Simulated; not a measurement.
# S8Sm4Ag2K2, PBE: a self-consistent calculation at fixed positions

Program: an electronic-structure code (development build), plane waves with its own PAW datasets. The cell is a known structure type with other elements put in, then strained and with its atoms displaced. It was generated, and needn't be a real material.

## Input

Lengths are in Å, energies in eV and positions fractional. Keys for the starting density, mixing and convergence are left out.

```yaml
crystal:
  lattice:
    - [4.015367, 0.056221, -0.018862]
    - [1.912574, -6.579878, -0.038226]
    - [0.064844, -0.058518, -13.476689]
  atoms:
    - { symbol: S, position: [0.217331, 0.470452, 0.375767] }
    - { symbol: S, position: [0.735165, 0.533332, 0.893489] }
    - { symbol: S, position: [0.725234, 0.524939, 0.616449] }
    - { symbol: S, position: [0.271577, 0.464712, 0.111808] }
    - { symbol: Sm, position: [0.369161, 0.284159, 0.944181] }
    - { symbol: Sm, position: [0.621758, 0.743399, 0.444978] }
    - { symbol: Sm, position: [0.643767, 0.714153, 0.05225] }
    - { symbol: Sm, position: [0.377625, 0.261237, 0.566644] }
    - { symbol: S, position: [0.413409, 0.161051, 0.75327] }
    - { symbol: S, position: [0.57648, 0.851778, 0.248182] }
    - { symbol: S, position: [0.001276, 0.009971, 0.991697] }
    - { symbol: S, position: [0.024389, 0.983937, 0.500951] }
    - { symbol: Ag, position: [0.837947, 0.339253, 0.743739] }
    - { symbol: Ag, position: [0.139444, 0.681048, 0.246061] }
    - { symbol: K, position: [0.082067, 0.789188, 0.750782] }
    - { symbol: K, position: [0.894981, 0.228132, 0.254947] }
kpoints:
  mp_grid: { grid: [5, 3, 2], shift: [0.5, 0.5, 0.5] }
magnetization:
  spin_polarized: false
scf:
  occupations: { method: fermi_dirac }
  lower_state_search: "off"
hamiltonian:
  pseudopotentials: { kind: paw }
  xc: pbe
basis:
  ecutwfc: 420
```

## Result

- Free energy: -58454.9690 eV per cell, -3653.4356 eV per atom (its zero depends on the PAW datasets)
- Energy extrapolated to zero smearing: -58453.4491 eV per cell
- Valence electrons: 168
- k-points at the start of the run: 15
- Spin: not polarised

Electrons near each atom are the smooth valence density's integral over a sphere (radii in Å: S 1.32, Sm 1.40, Ag 1.40, K 1.40). The spheres may overlap, only waves up to 11 Å⁻¹ are summed, and the values aren't ionic charges.

| Atom | Electrons |
|---|---|
| S 1 | 5.53 |
| S 2 | 5.61 |
| S 3 | 5.73 |
| S 4 | 5.58 |
| Sm 5 | 13.85 |
| Sm 6 | 13.77 |
| Sm 7 | 13.83 |
| Sm 8 | 13.78 |
| S 9 | 5.63 |
| S 10 | 5.59 |
| S 11 | 5.35 |
| S 12 | 5.42 |
| Ag 13 | 18.71 |
| Ag 14 | 18.65 |
| K 15 | 7.86 |
| K 16 | 7.88 |

Long-wave Fourier components of the smooth valence density, as its integral over the cell times exp(-iG·r), in electrons:

| h k l | d, Å | Re | Im |
|---|---|---|---|
| 0 0 1 | 13.476 | 0.71 | 1.31 |
| 0 0 2 | 6.738 | -6.15 | -2.07 |
| 0 1 0 | 6.606 | -25.1 | 0.61 |
| 0 1 1 | 5.952 | 34.9 | -0.97 |
| 0 1 -1 | 5.911 | -43.2 | 1.14 |
| 0 1 2 | 4.738 | 7.00 | 3.03 |
| 0 1 -2 | 4.696 | 10.8 | -0.66 |
| 0 0 3 | 4.492 | 5.01 | 2.89 |
| 1 0 0 | 3.871 | -1.66 | 1.69 |
| 1 1 0 | 3.811 | -6.56 | 0.19 |
| 0 1 3 | 3.730 | 10.5 | -4.17 |
| 1 0 1 | 3.728 | -11.7 | -2.51 |
| 1 0 -1 | 3.714 | 12.0 | 2.51 |
| 0 1 -3 | 3.699 | -18.3 | -6.11 |

This state isn't known to be the ground state.
